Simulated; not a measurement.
# SrCrF3, a composed functional: a self-consistent calculation at fixed positions

Program: an electronic-structure code (development build), plane waves with its own PAW datasets. The cell is a known structure type with other elements put in, at an estimated volume. It was generated, and needn't be a real material.

## Input

Lengths are in Å, energies in eV and positions fractional. Keys for the starting density, mixing and convergence are left out.

```yaml
crystal:
  lattice:
    - [3.92144927, 0.0, 0.0]
    - [0.0, 3.92144927, 0.0]
    - [0.0, 0.0, 3.92144927]
  atoms:
    - { symbol: Sr, position: [0.5, 0.5, 0.5] }
    - { symbol: Cr, position: [0.0, 0.0, 0.0] }
    - { symbol: F, position: [0.5, 0.0, 0.0] }
    - { symbol: F, position: [0.0, 0.5, 0.0] }
    - { symbol: F, position: [0.0, 0.0, 0.5] }
kpoints:
  mp_grid: { grid: [5, 5, 5], shift: [0.0, 0.0, 0.0] }
magnetization:
  spin_polarized: false
scf:
  occupations: { method: cold, width: 0.0209 }
  lower_state_search: "off"
hamiltonian:
  pseudopotentials: { kind: paw }
  xc: { exchange: r2scan, correlation: pbe }
basis:
  ecutwfc: 500
```

## Result

- Free energy: -9368.4452 eV per cell, -1873.6890 eV per atom (its zero depends on the PAW datasets)
- Energy extrapolated to zero smearing: -9368.4451 eV per cell
- Valence electrons: 45
- k-points at the start of the run: 10
- Spin: not polarised

Electrons near each atom are the smooth valence density's integral over a sphere (radii in Å: Sr 1.40, Cr 1.40, F 0.96). The spheres may overlap, only waves up to 11 Å⁻¹ are summed, and the values aren't ionic charges.

| Atom | Electrons |
|---|---|
| Sr 1 | 8.01 |
| Cr 2 | 14.45 |
| F 3 | 6.84 |
| F 4 | 6.84 |
| F 5 | 6.84 |

Long-wave Fourier components of the smooth valence density, as its integral over the cell times exp(-iG·r), in electrons:

| h k l | d, Å | Re | Im |
|---|---|---|---|
| 0 0 1 | 3.921 | 11.1 | 0.00 |
| 0 1 0 | 3.921 | 11.1 | 0.00 |
| 1 0 0 | 3.921 | 11.1 | 0.00 |
| 0 1 1 | 2.773 | 8.02 | 0.00 |
| 0 1 -1 | 2.773 | 8.02 | 0.00 |
| 1 0 1 | 2.773 | 8.02 | 0.00 |
| 1 0 -1 | 2.773 | 8.02 | 0.00 |
| 1 1 0 | 2.773 | 8.02 | 0.00 |
| 1 -1 0 | 2.773 | 8.02 | 0.00 |
| 1 1 1 | 2.264 | -8.96 | 0.00 |
| 1 1 -1 | 2.264 | -8.96 | 0.00 |
| 1 -1 1 | 2.264 | -8.96 | 0.00 |
| 1 -1 -1 | 2.264 | -8.96 | 0.00 |
| 0 0 2 | 1.961 | 20.4 | 0.00 |

This state isn't known to be the ground state.
